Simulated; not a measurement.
# CaF6Mn, r2SCAN with spin-orbit coupling: a self-consistent calculation at fixed positions

Program: an electronic-structure code (development build), plane waves with its own PAW datasets. The cell is a known structure type with other elements put in, at an estimated volume. It was generated, and needn't be a real material.

## Input

Lengths are in Å, energies in eV and positions fractional. Keys for the starting density, mixing and convergence are left out.

```yaml
crystal:
  lattice:
    - [2.873906, 1.659246, 4.693067]
    - [-2.873906, 1.659246, 4.693067]
    - [-2.873906, -4.977748, 0.0]
  atoms:
    - { symbol: Ca, position: [0.0, 0.5, 0.5] }
    - { symbol: F, position: [0.468, 0.724, 0.234] }
    - { symbol: F, position: [0.958, 0.234, 0.724] }
    - { symbol: F, position: [0.958, 0.234, 0.234] }
    - { symbol: F, position: [0.532, 0.276, 0.766] }
    - { symbol: F, position: [0.042, 0.766, 0.766] }
    - { symbol: F, position: [0.042, 0.766, 0.276] }
    - { symbol: Mn, position: [0.0, 0.0, 0.0], spin: 4.5, spin_axis: [0.5, 0.28867, 0.8165] }
kpoints:
  mp_grid: { grid: [5, 4, 4], shift: [0.0, 0.5, 0.5] }
magnetization:
  noncollinear: true
  spin_orbit: true
scf:
  occupations: { method: fermi_dirac, width: 0.0474 }
hamiltonian:
  pseudopotentials: { kind: paw_fr }
  xc: r2scan
basis:
  ecutwfc: 500
```

## Result

- Free energy: -10589.5535 eV per cell, -1323.6942 eV per atom (its zero depends on the PAW datasets)
- Energy extrapolated to zero smearing: -10589.5535 eV per cell
- Valence electrons: 67
- k-points at the start of the run: 40
- Spin: spinor wavefunctions
- Total spin moment of the cell: about (1.5, 0.9, 2.5) μB

Electrons near each atom are the smooth valence density's integral over a sphere (radii in Å: Ca 1.40, F 0.96, Mn 1.40). The spheres may overlap, only waves up to 11 Å⁻¹ are summed, and the values aren't ionic charges. The spin moments are the program's own, under a smooth weight round each atom that overlaps its neighbours', so an atom can show some of a neighbour's spin and they needn't add up to the total.

| Atom | Electrons | Spin moment (x, y, z), μB |
|---|---|---|
| Ca 1 | 8.71 | -0.01, 0.00, -0.01 |
| F 2 | 6.71 | 0.07, 0.04, 0.12 |
| F 3 | 6.71 | 0.07, 0.04, 0.12 |
| F 4 | 6.71 | 0.07, 0.04, 0.12 |
| F 5 | 6.71 | 0.07, 0.04, 0.12 |
| F 6 | 6.71 | 0.07, 0.04, 0.12 |
| F 7 | 6.71 | 0.07, 0.04, 0.12 |
| Mn 8 | 15.03 | 1.38, 0.80, 2.25 |

Long-wave Fourier components of the smooth valence density, as the integral over the cell of the density times exp(-iG·r), in electrons:

| h k l | d, Å | Re | Im |
|---|---|---|---|
| 0 1 0 | 4.693 | 5.24 | 0.00 |
| 1 0 -1 | 4.693 | 5.24 | 0.00 |
| 1 1 0 | 4.693 | 18.6 | 0.00 |
| 0 0 1 | 4.693 | 5.24 | 0.00 |
| 0 1 1 | 4.064 | 30.1 | 0.00 |
| 1 0 0 | 4.064 | 30.1 | 0.00 |
| 1 1 -1 | 4.064 | 30.1 | 0.00 |
| 1 -1 -1 | 2.874 | 4.45 | 0.00 |
| 1 1 1 | 2.874 | 5.29 | 0.00 |
| 1 2 0 | 2.874 | 5.29 | 0.00 |
| 2 1 -1 | 2.874 | 5.29 | 0.00 |
| 0 1 -1 | 2.874 | 4.45 | 0.00 |
| 1 0 -2 | 2.874 | 4.45 | 0.00 |
| 0 2 1 | 2.451 | 0.70 | 0.00 |

This state isn't known to be the ground state.
